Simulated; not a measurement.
# ZnGeLi2, PBEsol: a self-consistent calculation at fixed positions

Program: an electronic-structure code (development build), plane waves with its own PAW datasets. The cell is strained, with displaced atoms. It was generated, and needn't be a real material.

## Input

Lengths are in Å, energies in eV and positions fractional. Keys for the starting density, mixing and convergence are left out.

```yaml
crystal:
  lattice:
    - [0.001011, 2.988932, 3.017669]
    - [3.01003, 0.000825, 3.017856]
    - [3.018931, 2.99802, -0.008076]
  atoms:
    - { symbol: Zn, position: [0.756906, 0.780925, 0.760684] }
    - { symbol: Ge, position: [0.542421, 0.582491, 0.429579] }
    - { symbol: Li, position: [0.989336, 0.031622, 0.988632] }
    - { symbol: Li, position: [0.25701, 0.174257, 0.302544] }
kpoints:
  mp_grid: { grid: [5, 5, 5], shift: [0.5, 0.0, 0.5] }
magnetization:
  spin_polarized: false
scf:
  occupations: { method: gaussian, width: 0.0131 }
  lower_state_search: "off"
hamiltonian:
  pseudopotentials: { kind: paw }
  xc: pbesol
basis:
  ecutwfc: 420
```

## Result

- Free energy: -7940.9627 eV per cell, -1985.2407 eV per atom (its zero depends on the PAW datasets)
- Energy extrapolated to zero smearing: -7940.9627 eV per cell
- Valence electrons: 32
- k-points at the start of the run: 63
- Spin: not polarised

Electrons near each atom are the smooth valence density's integral over a sphere (radii in Å: Zn 1.40, Ge 1.40, Li 1.40). The spheres may overlap, only waves up to 11 Å⁻¹ are summed, and the values aren't ionic charges.

| Atom | Electrons |
|---|---|
| Zn 1 | 11.49 |
| Ge 2 | 13.20 |
| Li 3 | 2.94 |
| Li 4 | 3.27 |

Long-wave Fourier components of the smooth valence density, as the integral over the cell of the density times exp(-iG·r), in electrons:

| h k l | d, Å | Re | Im |
|---|---|---|---|
| 0 0 1 | 3.485 | -7.60 | 2.79 |
| 1 1 1 | 3.473 | -10.9 | -3.23 |
| 0 1 0 | 3.471 | -4.43 | 12.0 |
| 1 0 0 | 3.471 | -7.83 | 9.98 |
| 1 1 0 | 3.022 | -1.18 | -5.95 |
| 0 1 1 | 3.014 | 1.54 | 0.92 |
| 1 0 1 | 2.993 | 1.28 | 3.59 |
| 1 0 -1 | 2.137 | 15.5 | -4.34 |
| 1 2 1 | 2.131 | 13.5 | -8.50 |
| 0 1 -1 | 2.129 | 13.4 | -6.36 |
| 1 1 2 | 2.127 | 16.8 | -2.00 |
| 2 1 1 | 2.124 | 15.5 | -6.51 |
| 1 -1 0 | 2.120 | 16.6 | 2.57 |
| 1 1 -1 | 1.823 | 1.09 | 10.8 |

This state isn't known to be the ground state.
